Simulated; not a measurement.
# Ge2Zn2Na4, r2SCAN: a self-consistent calculation at fixed positions

Program: an electronic-structure code (development build), plane waves with its own PAW datasets. The cell is disordered. It was generated, and needn't be a real material.

## Input

Lengths are in Å, energies in eV and positions fractional. Keys for the starting density, mixing and convergence are left out.

```yaml
crystal:
  lattice:
    - [6.005455, -0.068197, 0.246233]
    - [1.699418, 5.712657, 0.45065]
    - [-0.837907, 0.585384, 6.128514]
  atoms:
    - { symbol: Ge, position: [0.938238, 0.775136, 0.185863] }
    - { symbol: Ge, position: [0.253515, 0.047924, 0.685698] }
    - { symbol: Zn, position: [0.132168, 0.251473, 0.157391] }
    - { symbol: Zn, position: [0.651809, 0.90761, 0.514534] }
    - { symbol: Na, position: [0.64441, 0.254768, 0.968983] }
    - { symbol: Na, position: [0.107271, 0.603401, 0.760733] }
    - { symbol: Na, position: [0.788647, 0.351071, 0.477092] }
    - { symbol: Na, position: [0.427224, 0.768292, 0.125828] }
kpoints:
  mp_grid: { grid: [3, 3, 3], shift: [0.0, 0.0, 0.0] }
magnetization:
  spin_polarized: false
scf:
  occupations: { method: cold, width: 0.0677 }
  lower_state_search: "off"
hamiltonian:
  pseudopotentials: { kind: paw }
  xc: r2scan
basis:
  ecutwfc: 500
```

## Result

- Free energy: -21209.7202 eV per cell, -2651.2150 eV per atom (its zero depends on the PAW datasets)
- Energy extrapolated to zero smearing: -21209.7203 eV per cell
- Valence electrons: 88
- k-points at the start of the run: 14
- Spin: not polarised

Electrons near each atom are the smooth valence density's integral over a sphere (radii in Å: Ge 1.40, Zn 1.40, Na 1.40). The spheres may overlap, only waves up to 11 Å⁻¹ are summed, and the values aren't ionic charges.

| Atom | Electrons |
|---|---|
| Ge 1 | 12.62 |
| Ge 2 | 12.63 |
| Zn 3 | 10.91 |
| Zn 4 | 11.01 |
| Na 5 | 8.25 |
| Na 6 | 8.27 |
| Na 7 | 8.26 |
| Na 8 | 8.30 |

Long-wave Fourier components of the smooth valence density, as its integral over the cell times exp(-iG·r), in electrons:

| h k l | d, Å | Re | Im |
|---|---|---|---|
| 0 0 1 | 6.106 | 1.33 | -5.36 |
| 1 0 0 | 5.723 | 8.46 | -1.46 |
| 0 1 0 | 5.671 | 12.4 | 2.20 |
| 1 1 0 | 4.787 | -12.0 | -3.93 |
| 0 1 1 | 4.531 | -1.38 | 2.51 |
| 1 0 -1 | 4.493 | -7.06 | -3.15 |
| 1 0 1 | 3.917 | 12.4 | -15.9 |
| 0 1 -1 | 3.860 | -12.9 | -3.97 |
| 1 1 1 | 3.805 | 8.21 | 7.82 |
| 1 1 -1 | 3.731 | 7.72 | 5.46 |
| 1 -1 0 | 3.544 | -8.10 | -4.73 |
| 1 -1 -1 | 3.344 | -6.83 | 9.39 |
| 0 0 2 | 3.053 | -2.45 | -24.8 |
| 2 1 0 | 2.921 | -22.9 | 18.7 |

This state isn't known to be the ground state.
